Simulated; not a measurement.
# Y3Li4N6Ge2, PBEsol: a self-consistent calculation at fixed positions

Program: an electronic-structure code (development build), plane waves with its own PAW datasets. The cell is a known structure type with other elements put in, at an estimated volume. It was generated, and needn't be a real material.

## Input

Lengths are in Å, energies in eV and positions fractional. Keys for the starting density, mixing and convergence are left out.

```yaml
crystal:
  lattice:
    - [3.010629, 4.913664, 0.0]
    - [3.010629, -4.913664, 0.0]
    - [0.138189, 0.0, -6.189575]
  atoms:
    - { symbol: "Y", position: [0.0, 0.0, 0.0] }
    - { symbol: Li, position: [0.542, 0.183, 0.8853] }
    - { symbol: Li, position: [0.817, 0.458, 0.1147] }
    - { symbol: Li, position: [0.458, 0.817, 0.1147] }
    - { symbol: Li, position: [0.183, 0.542, 0.8853] }
    - { symbol: "Y", position: [0.1898, 0.8102, 0.5] }
    - { symbol: "Y", position: [0.8102, 0.1898, 0.5] }
    - { symbol: "N", position: [0.5499, 0.8609, 0.8007] }
    - { symbol: "N", position: [0.1391, 0.4501, 0.1993] }
    - { symbol: "N", position: [0.4501, 0.1391, 0.1993] }
    - { symbol: "N", position: [0.8609, 0.5499, 0.8007] }
    - { symbol: "N", position: [0.3009, 0.3009, 0.6303] }
    - { symbol: "N", position: [0.6991, 0.6991, 0.3697] }
    - { symbol: Ge, position: [0.6122, 0.6122, 0.6787] }
    - { symbol: Ge, position: [0.3878, 0.3878, 0.3213] }
kpoints:
  mp_grid: { grid: [4, 4, 3], shift: [0.0, 0.0, 0.5] }
magnetization:
  spin_polarized: false
scf:
  occupations: { method: methfessel_paxton, width: 0.142 }
  lower_state_search: "off"
hamiltonian:
  pseudopotentials: { kind: paw }
  xc: pbesol
basis:
  ecutwfc: 420
```

## Result

- Free energy: -22983.8291 eV per cell, -1532.2553 eV per atom (its zero depends on the PAW datasets)
- Energy extrapolated to zero smearing: -22983.8290 eV per cell
- Valence electrons: 103
- k-points at the start of the run: 17
- Spin: not polarised

Electrons near each atom are the smooth valence density's integral over a sphere (radii in Å: Y 1.40, Li 1.40, N 1.02, Ge 1.40). The spheres may overlap, only waves up to 11 Å⁻¹ are summed, and the values aren't ionic charges.

| Atom | Electrons |
|---|---|
| Y 1 | 8.90 |
| Li 2 | 3.64 |
| Li 3 | 3.64 |
| Li 4 | 3.64 |
| Li 5 | 3.64 |
| Y 6 | 8.97 |
| Y 7 | 8.97 |
| N 8 | 4.92 |
| N 9 | 4.92 |
| N 10 | 4.92 |
| N 11 | 4.92 |
| N 12 | 4.83 |
| N 13 | 4.83 |
| Ge 14 | 14.46 |
| Ge 15 | 14.46 |

Long-wave Fourier components of the smooth valence density, as its integral over the cell times exp(-iG·r), in electrons:

| h k l | d, Å | Re | Im |
|---|---|---|---|
| 0 0 1 | 6.190 | -12.5 | 0.00 |
| 0 1 0 | 5.133 | -12.2 | 0.00 |
| 1 0 0 | 5.133 | -12.2 | 0.00 |
| 1 -1 0 | 4.914 | 15.9 | 0.00 |
| 0 1 1 | 3.989 | -5.63 | 0.00 |
| 1 0 1 | 3.989 | -5.63 | 0.00 |
| 0 1 -1 | 3.915 | 21.7 | 0.00 |
| 1 0 -1 | 3.915 | 21.7 | 0.00 |
| 1 -1 1 | 3.848 | -4.47 | 0.00 |
| 1 -1 -1 | 3.848 | -4.47 | 0.00 |
| 0 0 2 | 3.095 | -6.87 | 0.00 |
| 1 1 0 | 3.010 | 0.21 | 0.00 |
| 1 -2 0 | 2.877 | -12.1 | 0.00 |
| 2 -1 0 | 2.877 | -12.1 | 0.00 |

This state isn't known to be the ground state.
